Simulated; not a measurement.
# Cu2Se2, PBE: a self-consistent calculation at fixed positions

Program: an electronic-structure code (development build), plane waves with its own PAW datasets. The cell is a known structure type with other elements put in, at an estimated volume. It was generated, and needn't be a real material.

## Input

Lengths are in Å, energies in eV and positions fractional. Keys for the starting density, mixing and convergence are left out.

```yaml
crystal:
  lattice:
    - [5.3776608, 2.6888304, 2.6888304]
    - [2.6888304, 5.3776608, 2.6888304]
    - [2.6888304, 2.6888304, 5.3776608]
  atoms:
    - { symbol: Cu, position: [0.0, 0.0, 0.0], spin: 1.0 }
    - { symbol: Cu, position: [0.5, 0.5, 0.5], spin: 1.0 }
    - { symbol: Se, position: [0.25, 0.25, 0.25] }
    - { symbol: Se, position: [0.75, 0.75, 0.75] }
kpoints:
  mp_grid: { grid: [6, 6, 6], shift: [0.0, 0.0, 0.0] }
magnetization:
  spin_polarized: true
scf:
  occupations: { method: fermi_dirac }
hamiltonian:
  pseudopotentials: { kind: paw }
  xc: pbe
basis:
  ecutwfc: 420
```

## Result

- Free energy: -24188.4618 eV per cell, -6047.1155 eV per atom (its zero depends on the PAW datasets)
- Energy extrapolated to zero smearing: -24188.4143 eV per cell
- Valence electrons: 70
- k-points at the start of the run: 32
- Spin: collinear, with every site's spin moment under 0.01 μB

Electrons near each atom are the smooth valence density's integral over a sphere (radii in Å: Cu 1.40, Se 1.40). The spheres may overlap, only waves up to 11 Å⁻¹ are summed, and the values aren't ionic charges.

| Atom | Electrons |
|---|---|
| Cu 1 | 18.30 |
| Cu 2 | 18.30 |
| Se 3 | 14.98 |
| Se 4 | 14.98 |

Long-wave Fourier components of the smooth valence density, as the integral over the cell of the density times exp(-iG·r), in electrons:

| h k l | d, Å | Re | Im |
|---|---|---|---|
| 1 1 0 | 3.105 | 7.31 | 0.00 |
| 0 1 1 | 3.105 | 7.31 | 0.00 |
| 1 0 1 | 3.105 | 7.31 | 0.00 |
| 2 2 2 | 3.105 | 7.30 | 0.00 |
| 1 1 2 | 2.689 | 47.6 | 0.00 |
| 1 2 1 | 2.689 | 47.6 | 0.00 |
| 2 1 1 | 2.689 | 47.6 | 0.00 |
| 1 0 -1 | 1.901 | 36.6 | 0.00 |
| 2 3 3 | 1.901 | 36.6 | 0.00 |
| 3 3 2 | 1.901 | 36.6 | 0.00 |
| 0 1 -1 | 1.901 | 36.6 | 0.00 |
| 1 -1 0 | 1.901 | 36.6 | 0.00 |
| 3 2 3 | 1.901 | 36.6 | 0.00 |
| 3 3 4 | 1.621 | 6.51 | 0.00 |

This state isn't known to be the ground state.
